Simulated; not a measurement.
# LaTl, a composed functional: a self-consistent calculation at fixed positions

Program: an electronic-structure code (development build), plane waves with its own PAW datasets. The cell is a known structure type with other elements put in, then strained and with its atoms displaced. It was generated, and needn't be a real material.

## Input

Lengths are in Å, energies in eV and positions fractional. Keys for the starting density, mixing and convergence are left out.

```yaml
crystal:
  lattice:
    - [3.832949, -0.038535, 0.014713]
    - [-0.038535, 3.87924, 0.005786]
    - [0.014713, 0.005786, 3.869658]
  atoms:
    - { symbol: La, position: [0.02816, 0.010535, 0.091514] }
    - { symbol: Tl, position: [0.488762, 0.465301, 0.42994] }
kpoints:
  mp_grid: { grid: [3, 3, 3], shift: [0, 0, 0] }
magnetization:
  spin_polarized: false
scf:
  occupations: { method: gaussian, width: 0.215 }
hamiltonian:
  pseudopotentials: { kind: paw }
  xc: { exchange: pbesol, correlation: pbesol, exx: { coeff: 0.449 } }
basis:
  ecutwfc: 420
```

## Result

The hybrid ran on the mesh above. Its free energy and density were then corrected to a 5×5×5 mesh, by adding the change that a PBEsol run showed between the two meshes.

- Free energy: -17583.1997 eV per cell, -8791.5998 eV per atom (its zero depends on the PAW datasets)
- Valence electrons: 24
- k-points at the start of the run: 14
- Spin: not polarised

Electrons near each atom are the smooth valence density's integral over a sphere (radii in Å: La 1.40, Tl 1.40). The spheres may overlap, only waves up to 11 Å⁻¹ are summed, and the values aren't ionic charges.

| Atom | Electrons |
|---|---|
| La 1 | 8.26 |
| Tl 2 | 11.53 |

Long-wave Fourier components of the smooth valence density, as its integral over the cell times exp(-iG·r), in electrons:

| h k l | d, Å | Re | Im |
|---|---|---|---|
| 0 1 0 | 3.879 | -2.88 | -2.31 |
| 0 0 1 | 3.870 | -3.18 | -6.88 |
| 1 0 0 | 3.832 | -3.14 | -1.63 |
| 1 -1 0 | 2.754 | 9.41 | -1.28 |
| 0 1 1 | 2.744 | 7.56 | 1.86 |
| 0 1 -1 | 2.735 | 8.89 | 0.23 |
| 1 0 1 | 2.733 | 7.79 | 0.82 |
| 1 0 -1 | 2.712 | 8.67 | -0.96 |
| 1 1 0 | 2.699 | 8.88 | 0.98 |
| 1 -1 1 | 2.247 | -2.72 | -2.68 |
| 1 -1 -1 | 2.240 | -1.87 | 3.48 |
| 1 1 1 | 2.222 | -1.89 | -4.53 |
| 1 1 -1 | 2.206 | -2.48 | 1.32 |
| 0 2 0 | 1.939 | 4.50 | 1.33 |

This state isn't known to be the ground state.
